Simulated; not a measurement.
# Fe2C2O6, r2SCAN: a self-consistent calculation at fixed positions

Program: an electronic-structure code (development build), plane waves with its own PAW datasets. The cell matches entry 9015685 of the Crystallography Open Database, at 0.980 times its volume per atom.

## Input

Lengths are in Å, energies in eV and positions fractional. Keys for the starting density, mixing and convergence are left out.

```yaml
crystal:
  lattice:
    - [2.15709983, 1.24540603, 4.13804561]
    - [-2.15709983, 1.24540603, 4.13804561]
    - [0.0, -2.49080213, 4.13804561]
  atoms:
    - { symbol: Fe, position: [0.0, 0.0, 0.0] }
    - { symbol: Fe, position: [0.5, 0.5, 0.5] }
    - { symbol: C, position: [0.25, 0.25, 0.25] }
    - { symbol: C, position: [0.75, 0.75, 0.75] }
    - { symbol: O, position: [0.5401, 0.9599, 0.25] }
    - { symbol: O, position: [0.25, 0.5401, 0.9599] }
    - { symbol: O, position: [0.9599, 0.25, 0.5401] }
    - { symbol: O, position: [0.4599, 0.0401, 0.75] }
    - { symbol: O, position: [0.75, 0.4599, 0.0401] }
    - { symbol: O, position: [0.0401, 0.75, 0.4599] }
kpoints:
  mp_grid: { grid: [5, 5, 5], shift: [0.5, 0.5, 0.5] }
magnetization:
  spin_polarized: false
scf:
  occupations: { method: fermi_dirac }
  lower_state_search: "off"
hamiltonian:
  pseudopotentials: { kind: paw }
  xc: r2scan
basis:
  ecutwfc: 500
```

## Result

- Free energy: -12880.8737 eV per cell, -1288.0874 eV per atom (its zero depends on the PAW datasets)
- Energy extrapolated to zero smearing: -12880.8734 eV per cell
- Valence electrons: 76
- k-points at the start of the run: 19
- Spin: not polarised

Electrons near each atom are the smooth valence density's integral over a sphere (radii in Å: Fe 1.40, C 1.06, O 0.95). The spheres may overlap, only waves up to 11 Å⁻¹ are summed, and the values aren't ionic charges.

| Atom | Electrons |
|---|---|
| Fe 1 | 17.77 |
| Fe 2 | 17.77 |
| C 3 | 6.45 |
| C 4 | 6.45 |
| O 5 | 6.21 |
| O 6 | 6.21 |
| O 7 | 6.21 |
| O 8 | 6.21 |
| O 9 | 6.21 |
| O 10 | 6.21 |

Long-wave Fourier components of the smooth valence density, as its integral over the cell times exp(-iG·r), in electrons:

| h k l | d, Å | Re | Im |
|---|---|---|---|
| 0 1 1 | 3.201 | 14.7 | 0.00 |
| 1 0 1 | 3.201 | 14.7 | 0.00 |
| 1 1 0 | 3.201 | 14.7 | 0.00 |
| 1 1 2 | 2.387 | 26.5 | 0.00 |
| 1 2 1 | 2.387 | 26.5 | 0.00 |
| 2 1 1 | 2.387 | 26.5 | 0.00 |
| 0 1 -1 | 2.157 | 11.5 | 0.00 |
| 1 0 -1 | 2.157 | 11.5 | 0.00 |
| 1 -1 0 | 2.157 | 11.5 | 0.00 |
| 2 2 2 | 2.069 | -4.08 | 0.00 |
| 0 1 2 | 1.913 | -14.0 | 0.00 |
| 1 0 2 | 1.913 | 14.0 | 0.00 |
| 0 2 1 | 1.913 | 14.0 | 0.00 |
| 2 0 1 | 1.913 | -14.0 | 0.00 |

This state isn't known to be the ground state.
